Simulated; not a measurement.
# Pb4As2O6Cl4, PBE: a self-consistent calculation at fixed positions

Program: an electronic-structure code (development build), plane waves with its own PAW datasets. The cell is strained, with displaced atoms. It was generated, and needn't be a real material.

## Input

Lengths are in Å, energies in eV and positions fractional. Keys for the starting density, mixing and convergence are left out.

```yaml
crystal:
  lattice:
    - [6.512808, 0.107341, 0.004795]
    - [0.092521, 5.545934, 0.023771]
    - [-0.106754, 0.038106, 9.419195]
  atoms:
    - { symbol: Pb, position: [0.296527, 0.2383, 0.441747] }
    - { symbol: Pb, position: [0.717333, 0.754481, 0.554344] }
    - { symbol: Pb, position: [0.521448, 0.270275, 0.845433] }
    - { symbol: Pb, position: [0.481353, 0.760048, 0.159291] }
    - { symbol: As, position: [0.783709, 0.257373, 0.315264] }
    - { symbol: As, position: [0.226133, 0.752937, 0.685581] }
    - { symbol: O, position: [0.734928, 0.24395, 0.125601] }
    - { symbol: O, position: [0.250407, 0.745667, 0.880542] }
    - { symbol: O, position: [0.597873, 0.012966, 0.355013] }
    - { symbol: O, position: [0.399667, 0.505156, 0.648598] }
    - { symbol: O, position: [0.411046, 0.980272, 0.654379] }
    - { symbol: O, position: [0.591665, 0.483905, 0.341008] }
    - { symbol: Cl, position: [0.235025, 0.253985, 0.099907] }
    - { symbol: Cl, position: [0.765084, 0.747104, 0.901415] }
    - { symbol: Cl, position: [0.889729, 0.234386, 0.661662] }
    - { symbol: Cl, position: [0.108331, 0.748927, 0.339733] }
kpoints:
  mp_grid: { grid: [3, 3, 2], shift: [0.5, 0.0, 0.5] }
magnetization:
  spin_polarized: false
scf:
  occupations: { method: fermi_dirac }
  lower_state_search: "off"
hamiltonian:
  pseudopotentials: { kind: paw }
  xc: pbe
basis:
  ecutwfc: 420
```

## Result

- Free energy: -65061.5031 eV per cell, -4066.3439 eV per atom (its zero depends on the PAW datasets)
- Energy extrapolated to zero smearing: -65061.3270 eV per cell
- Valence electrons: 150
- k-points at the start of the run: 9
- Spin: not polarised

Electrons near each atom are the smooth valence density's integral over a sphere (radii in Å: Pb 1.40, As 1.40, O 0.95, Cl 1.28). The spheres may overlap, only waves up to 11 Å⁻¹ are summed, and the values aren't ionic charges.

| Atom | Electrons |
|---|---|
| Pb 1 | 11.78 |
| Pb 2 | 11.77 |
| Pb 3 | 11.73 |
| Pb 4 | 11.74 |
| As 5 | 14.95 |
| As 6 | 15.00 |
| O 7 | 5.51 |
| O 8 | 5.48 |
| O 9 | 5.65 |
| O 10 | 5.69 |
| O 11 | 5.67 |
| O 12 | 5.71 |
| Cl 13 | 6.10 |
| Cl 14 | 6.09 |
| Cl 15 | 6.16 |
| Cl 16 | 6.16 |

Long-wave Fourier components of the smooth valence density, as its integral over the cell times exp(-iG·r), in electrons:

| h k l | d, Å | Re | Im |
|---|---|---|---|
| 0 0 1 | 9.419 | -22.5 | -0.67 |
| 1 0 0 | 6.510 | -33.0 | 0.35 |
| 0 1 0 | 5.543 | 0.38 | -0.04 |
| 1 0 -1 | 5.383 | -20.6 | -0.54 |
| 1 0 1 | 5.328 | 16.0 | -0.06 |
| 0 1 1 | 4.795 | -20.6 | -0.55 |
| 0 1 -1 | 4.760 | 17.0 | 0.42 |
| 0 0 2 | 4.710 | -17.0 | 0.66 |
| 1 1 0 | 4.292 | 15.0 | 0.47 |
| 1 -1 0 | 4.153 | -13.9 | -0.83 |
| 1 1 -1 | 3.906 | 16.9 | -1.65 |
| 1 1 1 | 3.905 | -5.18 | 1.73 |
| 1 0 -2 | 3.835 | 14.5 | -0.13 |
| 1 -1 -1 | 3.819 | -13.9 | -1.09 |

This state isn't known to be the ground state.
